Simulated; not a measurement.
# InK3F6, BLYP: a self-consistent calculation at fixed positions

Program: an electronic-structure code (development build), plane waves with its own PAW datasets. The cell is a known structure type with other elements put in, at an estimated volume, with no exact symmetry. It was generated, and needn't be a real material.

## Input

Lengths are in Å, energies in eV and positions fractional. Keys for the starting density, mixing and convergence are left out.

```yaml
crystal:
  lattice:
    - [-0.00335778, 4.42959216, 4.37624909]
    - [4.46348293, -0.08417509, 4.45706639]
    - [4.32522666, 4.37215219, 0.05408119]
  atoms:
    - { symbol: In, position: [0.010293, 0.013766, 0.007909] }
    - { symbol: K, position: [0.514166, 0.474176, 0.507648] }
    - { symbol: K, position: [0.280543, 0.238527, 0.240178] }
    - { symbol: K, position: [0.743308, 0.762095, 0.743108] }
    - { symbol: F, position: [0.24674, 0.228194, 0.743519] }
    - { symbol: F, position: [0.728299, 0.775311, 0.241414] }
    - { symbol: F, position: [0.782984, 0.218052, 0.207281] }
    - { symbol: F, position: [0.229289, 0.769211, 0.760968] }
    - { symbol: F, position: [0.239006, 0.772597, 0.227409] }
    - { symbol: F, position: [0.771373, 0.199527, 0.785645] }
kpoints:
  mp_grid: { grid: [4, 4, 4], shift: [0.0, 0.0, 0.0] }
magnetization:
  spin_polarized: false
scf:
  occupations: { method: cold, width: 0.0164 }
  lower_state_search: "off"
hamiltonian:
  pseudopotentials: { kind: paw }
  xc: blyp
basis:
  ecutwfc: 420
```

## Result

- Free energy: -15118.2896 eV per cell, -1511.8290 eV per atom (its zero depends on the PAW datasets)
- Energy extrapolated to zero smearing: -15118.2896 eV per cell
- Valence electrons: 82
- k-points at the start of the run: 36
- Spin: not polarised

Electrons near each atom are the smooth valence density's integral over a sphere (radii in Å: In 1.40, K 1.40, F 0.96). The spheres may overlap, only waves up to 11 Å⁻¹ are summed, and the values aren't ionic charges.

| Atom | Electrons |
|---|---|
| In 1 | 12.25 |
| K 2 | 8.07 |
| K 3 | 7.79 |
| K 4 | 7.78 |
| F 5 | 6.75 |
| F 6 | 6.69 |
| F 7 | 6.84 |
| F 8 | 6.69 |
| F 9 | 6.73 |
| F 10 | 6.73 |

Long-wave Fourier components of the smooth valence density, as the integral over the cell of the density times exp(-iG·r), in electrons:

| h k l | d, Å | Re | Im |
|---|---|---|---|
| 0 1 0 | 5.208 | 11.3 | -1.60 |
| 1 0 0 | 5.082 | 4.20 | -0.08 |
| 1 1 1 | 5.078 | 7.22 | -1.70 |
| 0 0 1 | 4.995 | 7.82 | 0.00 |
| 1 0 1 | 4.441 | 16.3 | 1.62 |
| 0 1 1 | 4.393 | 16.5 | -1.79 |
| 1 1 0 | 4.388 | 15.7 | -0.07 |
| 1 -1 0 | 3.174 | 13.0 | 1.20 |
| 1 2 1 | 3.153 | 12.7 | -3.00 |
| 0 1 -1 | 3.130 | 13.2 | -1.09 |
| 2 1 1 | 3.113 | 12.0 | -4.66 |
| 1 1 2 | 3.075 | 12.7 | -1.73 |
| 1 0 -1 | 3.058 | 12.4 | -0.43 |
| 1 -1 1 | 2.708 | -0.41 | 2.38 |

This state isn't known to be the ground state.
